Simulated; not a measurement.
# Fe4BrGdBi2, a composed functional: a self-consistent calculation at fixed positions

Program: an electronic-structure code (development build), plane waves with its own PAW datasets. The cell is a known structure type with other elements put in, at an estimated volume. It was generated, and needn't be a real material.

## Input

Lengths are in Å, energies in eV and positions fractional. Keys for the starting density, mixing and convergence are left out.

```yaml
crystal:
  lattice:
    - [4.007527, 0.0, 0.0]
    - [0.0, 4.007527, 0.0]
    - [0.0, 0.0, 9.435042]
  atoms:
    - { symbol: Fe, position: [0.5, 0.0, 0.847] }
    - { symbol: Fe, position: [0.0, 0.5, 0.847] }
    - { symbol: Fe, position: [0.5, 0.0, 0.153] }
    - { symbol: Fe, position: [0.0, 0.5, 0.153] }
    - { symbol: Br, position: [0.0, 0.0, 0.5] }
    - { symbol: Gd, position: [0.0, 0.0, 0.0] }
    - { symbol: Bi, position: [0.5, 0.5, 0.7265] }
    - { symbol: Bi, position: [0.5, 0.5, 0.2735] }
kpoints:
  mp_grid: { grid: [5, 5, 2], shift: [0.5, 0.5, 0.5] }
magnetization:
  spin_polarized: false
scf:
  occupations: { method: cold, width: 0.0239 }
  lower_state_search: "off"
hamiltonian:
  pseudopotentials: { kind: paw }
  xc: { exchange: b88, correlation: pbe }
basis:
  ecutwfc: 420
```

## Result

- Free energy: -54973.2365 eV per cell, -6871.6546 eV per atom (its zero depends on the PAW datasets)
- Energy extrapolated to zero smearing: -54973.2362 eV per cell
- Valence electrons: 119
- k-points at the start of the run: 6
- Spin: not polarised

Electrons near each atom are the smooth valence density's integral over a sphere (radii in Å: Fe 1.40, Br 1.40, Gd 1.40, Bi 1.40). The spheres may overlap, only waves up to 11 Å⁻¹ are summed, and the values aren't ionic charges.

| Atom | Electrons |
|---|---|
| Fe 1 | 16.31 |
| Fe 2 | 16.31 |
| Fe 3 | 16.31 |
| Fe 4 | 16.31 |
| Br 5 | 6.02 |
| Gd 6 | 16.80 |
| Bi 7 | 13.41 |
| Bi 8 | 13.41 |

Long-wave Fourier components of the smooth valence density, as its integral over the cell times exp(-iG·r), in electrons:

| h k l | d, Å | Re | Im |
|---|---|---|---|
| 0 0 1 | 9.435 | 41.6 | 0.00 |
| 0 0 2 | 4.718 | -21.4 | 0.00 |
| 0 1 0 | 4.008 | -2.86 | 0.00 |
| 1 0 0 | 4.008 | -2.86 | 0.00 |
| 0 1 1 | 3.689 | 11.1 | 0.00 |
| 0 1 -1 | 3.689 | 11.1 | 0.00 |
| 1 0 1 | 3.689 | 11.1 | 0.00 |
| 1 0 -1 | 3.689 | 11.1 | 0.00 |
| 0 0 3 | 3.145 | -30.8 | 0.00 |
| 0 1 2 | 3.054 | 29.1 | 0.00 |
| 0 1 -2 | 3.054 | 29.1 | 0.00 |
| 1 0 2 | 3.054 | 29.1 | 0.00 |
| 1 0 -2 | 3.054 | 29.1 | 0.00 |
| 1 1 0 | 2.834 | -17.1 | 0.00 |

This state isn't known to be the ground state.
